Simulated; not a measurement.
# Nd4As8Cu4, PBE: a self-consistent calculation at fixed positions

Program: an electronic-structure code (development build), plane waves with its own PAW datasets. The cell is a slab in vacuum. It was generated, and needn't be a real material.

## Input

Lengths are in Å, energies in eV and positions fractional. Keys for the starting density, mixing and convergence are left out.

```yaml
crystal:
  lattice:
    - [4.097112, 0.0, 0.0]
    - [-0.05268, -4.048694, 0.0]
    - [0.0, 0.0, 26.773494]
  atoms:
    - { symbol: Nd, position: [0.258625, 0.240447, 0.239948] }
    - { symbol: Nd, position: [0.255139, 0.258213, 0.601039] }
    - { symbol: Nd, position: [0.754476, 0.754392, 0.062395] }
    - { symbol: Nd, position: [0.754987, 0.730847, 0.419992] }
    - { symbol: As, position: [0.251084, 0.255147, 0.026447] }
    - { symbol: As, position: [0.267646, 0.218944, 0.381828] }
    - { symbol: As, position: [0.783976, 0.731825, 0.277022] }
    - { symbol: As, position: [0.759767, 0.760936, 0.633626] }
    - { symbol: As, position: [0.261794, 0.738047, 0.339521] }
    - { symbol: As, position: [0.269312, 0.735596, 0.686114] }
    - { symbol: As, position: [0.772938, 0.208244, 0.325365] }
    - { symbol: As, position: [0.78008, 0.222263, 0.688001] }
    - { symbol: Cu, position: [0.247748, 0.75384, 0.15704] }
    - { symbol: Cu, position: [0.256218, 0.744654, 0.511893] }
    - { symbol: Cu, position: [0.750706, 0.229411, 0.150344] }
    - { symbol: Cu, position: [0.792896, 0.248856, 0.512509] }
kpoints:
  mp_grid: { grid: [5, 5, 1], shift: [0.0, 0.5, 0.0] }
magnetization:
  spin_polarized: false
scf:
  occupations: { method: fermi_dirac }
  lower_state_search: "off"
hamiltonian:
  pseudopotentials: { kind: paw }
  xc: pbe
basis:
  ecutwfc: 420
```

## Result

- Free energy: -94665.3978 eV per cell, -5916.5874 eV per atom (its zero depends on the PAW datasets)
- Energy extrapolated to zero smearing: -94664.2382 eV per cell
- Valence electrons: 252
- k-points at the start of the run: 13
- Spin: not polarised

Electrons near each atom are the smooth valence density's integral over a sphere (radii in Å: Nd 1.40, As 1.40, Cu 1.40). The spheres may overlap, only waves up to 11 Å⁻¹ are summed, and the values aren't ionic charges.

| Atom | Electrons |
|---|---|
| Nd 1 | 11.61 |
| Nd 2 | 11.65 |
| Nd 3 | 11.47 |
| Nd 4 | 11.63 |
| As 5 | 13.90 |
| As 6 | 14.51 |
| As 7 | 14.37 |
| As 8 | 14.41 |
| As 9 | 14.56 |
| As 10 | 14.08 |
| As 11 | 14.49 |
| As 12 | 14.06 |
| Cu 13 | 18.18 |
| Cu 14 | 18.16 |
| Cu 15 | 18.17 |
| Cu 16 | 18.18 |

Long-wave Fourier components of the smooth valence density, as its integral over the cell times exp(-iG·r), in electrons:

| h k l | d, Å | Re | Im |
|---|---|---|---|
| 0 0 1 | 26.773 | -60.8 | -60.3 |
| 0 0 2 | 13.387 | -4.58 | -48.9 |
| 0 0 3 | 8.925 | 28.6 | -7.93 |
| 0 0 4 | 6.693 | -14.5 | -0.08 |
| 0 0 5 | 5.355 | -30.3 | 9.41 |
| 0 0 6 | 4.462 | 68.7 | -18.8 |
| 1 0 0 | 4.097 | 7.25 | -1.28 |
| 1 0 1 | 4.050 | -7.03 | -4.65 |
| 1 0 -1 | 4.050 | -0.88 | -2.73 |
| 0 1 0 | 4.049 | 5.87 | 0.48 |
| 0 1 1 | 4.003 | -2.82 | -10.8 |
| 0 1 -1 | 4.003 | 2.34 | -4.74 |
| 1 0 2 | 3.917 | 6.62 | -10.1 |
| 1 0 -2 | 3.917 | -5.74 | -6.94 |

This state isn't known to be the ground state.
